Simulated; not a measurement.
# BaF12Cr2Sr, LDA: a self-consistent calculation at fixed positions

Program: an electronic-structure code (development build), plane waves with its own PAW datasets. The cell is a stack of two films. It was generated, and needn't be a real material.

## Input

Lengths are in Å, energies in eV and positions fractional. Keys for the starting density, mixing and convergence are left out.

```yaml
crystal:
  lattice:
    - [4.845384, 0.138472, -0.004868]
    - [-0.825204, -4.738557, -0.018137]
    - [-0.010336, 0.040382, 10.235644]
  atoms:
    - { symbol: Ba, position: [0.023563, 0.556752, 0.206949] }
    - { symbol: F, position: [0.808236, 0.981075, 0.087838] }
    - { symbol: F, position: [0.457768, 0.353096, 0.106391] }
    - { symbol: F, position: [0.723752, 0.249446, 0.404936] }
    - { symbol: F, position: [0.231862, 0.092743, 0.332318] }
    - { symbol: F, position: [0.332352, 0.839667, 0.00968] }
    - { symbol: F, position: [0.57654, 0.742305, 0.323169] }
    - { symbol: Cr, position: [0.466395, 0.998051, 0.450235], spin: 3.0 }
    - { symbol: Sr, position: [0.374637, 0.092857, 0.768856] }
    - { symbol: F, position: [0.107769, 0.805862, 0.927957] }
    - { symbol: F, position: [0.184441, 0.531525, 0.657987] }
    - { symbol: F, position: [0.807666, 0.918614, 0.63342] }
    - { symbol: F, position: [0.675836, 0.405854, 0.58589] }
    - { symbol: F, position: [0.967918, 0.299122, 0.864339] }
    - { symbol: F, position: [0.574099, 0.681592, 0.855296] }
    - { symbol: Cr, position: [0.993264, 0.676793, 0.529885], spin: 3.0 }
kpoints:
  mp_grid: { grid: [4, 4, 2], shift: [0.5, 0.0, 0.5] }
magnetization:
  spin_polarized: true
scf:
  occupations: { method: fermi_dirac }
hamiltonian:
  pseudopotentials: { kind: paw }
  xc: lda
basis:
  ecutwfc: 420
```

## Result

- Free energy: -25389.5091 eV per cell, -1586.8443 eV per atom (its zero depends on the PAW datasets)
- Energy extrapolated to zero smearing: -25389.3521 eV per cell
- Valence electrons: 132
- k-points at the start of the run: 16
- Spin: collinear
- Total spin moment of the cell: about 6.0 μB

Electrons near each atom are the smooth valence density's integral over a sphere (radii in Å: Ba 1.40, F 0.96, Cr 1.40, Sr 1.40). The spheres may overlap, only waves up to 11 Å⁻¹ are summed, and the values aren't ionic charges. The spin moments are the program's own, from other spheres that don't overlap.

| Atom | Electrons | Spin moment, μB |
|---|---|---|
| Ba 1 | 7.29 | 0.01 |
| F 2 | 6.51 | -0.28 |
| F 3 | 6.54 | -0.23 |
| F 4 | 6.83 | 0.10 |
| F 5 | 6.69 | 0.07 |
| F 6 | 6.71 | -0.02 |
| F 7 | 6.64 | 0.02 |
| Cr 8 | 14.74 | 2.04 |
| Sr 9 | 7.96 | 0.01 |
| F 10 | 6.73 | -0.01 |
| F 11 | 6.65 | 0.04 |
| F 12 | 6.63 | 0.01 |
| F 13 | 6.70 | 0.05 |
| F 14 | 6.51 | -0.31 |
| F 15 | 6.53 | -0.29 |
| Cr 16 | 13.74 | 2.52 |

Long-wave Fourier components of the smooth valence density, as its integral over the cell times exp(-iG·r), in electrons:

| h k l | d, Å | Re | Im |
|---|---|---|---|
| 0 0 1 | 10.235 | -15.4 | 2.63 |
| 0 0 2 | 5.118 | 14.8 | 4.28 |
| 1 0 0 | 4.750 | -4.26 | 0.41 |
| 0 1 0 | 4.713 | 8.59 | 12.4 |
| 1 0 -1 | 4.314 | 0.55 | -18.0 |
| 1 0 1 | 4.303 | 3.19 | -2.26 |
| 0 1 -1 | 4.294 | 3.57 | 6.76 |
| 0 1 1 | 4.268 | -3.95 | -4.85 |
| 1 -1 0 | 3.740 | -17.1 | -10.8 |
| 1 -1 1 | 3.517 | 10.9 | 12.5 |
| 1 -1 -1 | 3.508 | 15.3 | 13.5 |
| 1 0 -2 | 3.487 | -4.89 | 15.5 |
| 0 1 -2 | 3.481 | 5.02 | -4.01 |
| 1 0 2 | 3.475 | 8.00 | -6.08 |

This state isn't known to be the ground state.
